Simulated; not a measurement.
# K2Sb2Mn2, a composed functional: a self-consistent calculation at fixed positions

Program: an electronic-structure code (development build), plane waves with its own PAW datasets. The cell is strained, with displaced atoms. It was generated, and needn't be a real material.

## Input

Lengths are in Å, energies in eV and positions fractional. Keys for the starting density, mixing and convergence are left out.

```yaml
crystal:
  lattice:
    - [4.677496, 0.010237, 0.044672]
    - [0.010237, 4.698371, -0.003551]
    - [0.078371, -0.00623, 8.194537]
  atoms:
    - { symbol: K, position: [0.999593, 0.542416, 0.644206] }
    - { symbol: K, position: [0.495693, 0.981583, 0.348328] }
    - { symbol: Sb, position: [0.983472, 0.471626, 0.193229] }
    - { symbol: Sb, position: [0.468591, 0.902887, 0.803537] }
    - { symbol: Mn, position: [0.997802, 0.007809, 0.986919] }
    - { symbol: Mn, position: [0.483844, 0.52485, 0.966452] }
kpoints:
  mp_grid: { grid: [4, 4, 3], shift: [0.0, 0.5, 0.0] }
magnetization:
  spin_polarized: false
scf:
  occupations: { method: cold, width: 0.0396 }
  lower_state_search: "off"
hamiltonian:
  pseudopotentials: { kind: paw }
  xc: { exchange: r2scan, correlation: pbesol }
basis:
  ecutwfc: 500
```

## Result

- Free energy: -23919.7541 eV per cell, -3986.6257 eV per atom (its zero depends on the PAW datasets)
- Energy extrapolated to zero smearing: -23919.7549 eV per cell
- Valence electrons: 78
- k-points at the start of the run: 24
- Spin: not polarised

Electrons near each atom are the smooth valence density's integral over a sphere (radii in Å: K 1.40, Sb 1.40, Mn 1.40). The spheres may overlap, only waves up to 11 Å⁻¹ are summed, and the values aren't ionic charges.

| Atom | Electrons |
|---|---|
| K 1 | 7.88 |
| K 2 | 7.84 |
| Sb 3 | 13.10 |
| Sb 4 | 13.39 |
| Mn 5 | 14.03 |
| Mn 6 | 14.31 |

Long-wave Fourier components of the smooth valence density, as its integral over the cell times exp(-iG·r), in electrons:

| h k l | d, Å | Re | Im |
|---|---|---|---|
| 0 0 1 | 8.193 | 27.8 | 3.96 |
| 0 1 0 | 4.698 | -1.67 | 8.63 |
| 1 0 0 | 4.677 | 0.23 | -2.38 |
| 0 0 2 | 4.097 | 2.12 | 6.42 |
| 1 0 1 | 4.096 | 3.55 | -13.4 |
| 0 1 -1 | 4.079 | 8.57 | -6.08 |
| 0 1 1 | 4.073 | -9.20 | 8.60 |
| 1 0 -1 | 4.029 | -2.90 | 10.7 |
| 1 1 0 | 3.322 | -4.72 | -10.1 |
| 1 -1 0 | 3.307 | -7.60 | 7.13 |
| 1 0 2 | 3.111 | 3.80 | -24.1 |
| 1 1 1 | 3.092 | 24.3 | 1.17 |
| 0 1 -2 | 3.090 | 5.54 | -19.9 |
| 0 1 2 | 3.085 | -2.89 | 15.1 |

This state isn't known to be the ground state.
